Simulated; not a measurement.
# VZn3, a composed functional: a self-consistent calculation at fixed positions

Program: an electronic-structure code (development build), plane waves with its own PAW datasets. The cell matches entry 1527225 of the Crystallography Open Database, at 0.968 times its volume per atom.

## Input

Lengths are in Å, energies in eV and positions fractional. Keys for the starting density, mixing and convergence are left out.

```yaml
crystal:
  lattice:
    - [3.80583353, 0.0, 0.0]
    - [0.0, 3.80583353, 0.0]
    - [0.0, 0.0, 3.80583353]
  atoms:
    - { symbol: V, position: [0.0, 0.0, 0.0], spin: 2.0 }
    - { symbol: Zn, position: [0.0, 0.5, 0.5] }
    - { symbol: Zn, position: [0.5, 0.0, 0.5] }
    - { symbol: Zn, position: [0.5, 0.5, 0.0] }
kpoints:
  mp_grid: { grid: [3, 3, 3], shift: [0, 0, 0] }
magnetization:
  spin_polarized: true
scf:
  occupations: { method: fermi_dirac }
hamiltonian:
  pseudopotentials: { kind: paw }
  xc:
    exchange: pbe
    correlation: pbe
    exx: { coeff: 0.122, omega: 0.264 }
basis:
  ecutwfc: 420
```

## Result

The hybrid ran on the mesh above. Its free energy and density were then corrected to a 5×5×5 mesh, by adding the change that a PBE run showed between the two meshes.

- Free energy: -12868.7583 eV per cell, -3217.1896 eV per atom (its zero depends on the PAW datasets)
- Valence electrons: 49
- k-points at the start of the run: 4
- Spin: collinear
- Total spin moment of the cell: about 0.2 μB

Electrons near each atom are the smooth valence density's integral over a sphere (radii in Å: V 1.40, Zn 1.40). The spheres may overlap, only waves up to 11 Å⁻¹ are summed, and the values aren't ionic charges. The spin moments are the program's own, from other spheres that don't overlap.

| Atom | Electrons | Spin moment, μB |
|---|---|---|
| V 1 | 12.23 | 0.51 |
| Zn 2 | 11.63 | -0.02 |
| Zn 3 | 11.63 | -0.02 |
| Zn 4 | 11.63 | -0.02 |

Long-wave Fourier components of the smooth valence density, as its integral over the cell times exp(-iG·r), in electrons:

| h k l | d, Å | Re | Im |
|---|---|---|---|
| 0 0 1 | 3.806 | 0.22 | 0.00 |
| 0 1 0 | 3.806 | 0.22 | 0.00 |
| 1 0 0 | 3.806 | 0.22 | 0.00 |
| 0 1 1 | 2.691 | -0.36 | 0.00 |
| 0 1 -1 | 2.691 | -0.36 | 0.00 |
| 1 0 1 | 2.691 | -0.36 | 0.00 |
| 1 0 -1 | 2.691 | -0.36 | 0.00 |
| 1 1 0 | 2.691 | -0.36 | 0.00 |
| 1 -1 0 | 2.691 | -0.36 | 0.00 |
| 1 1 1 | 2.197 | 26.8 | 0.00 |
| 1 1 -1 | 2.197 | 26.8 | 0.00 |
| 1 -1 1 | 2.197 | 26.8 | 0.00 |
| 1 -1 -1 | 2.197 | 26.8 | 0.00 |
| 0 0 2 | 1.903 | 23.6 | 0.00 |

This state isn't known to be the ground state.
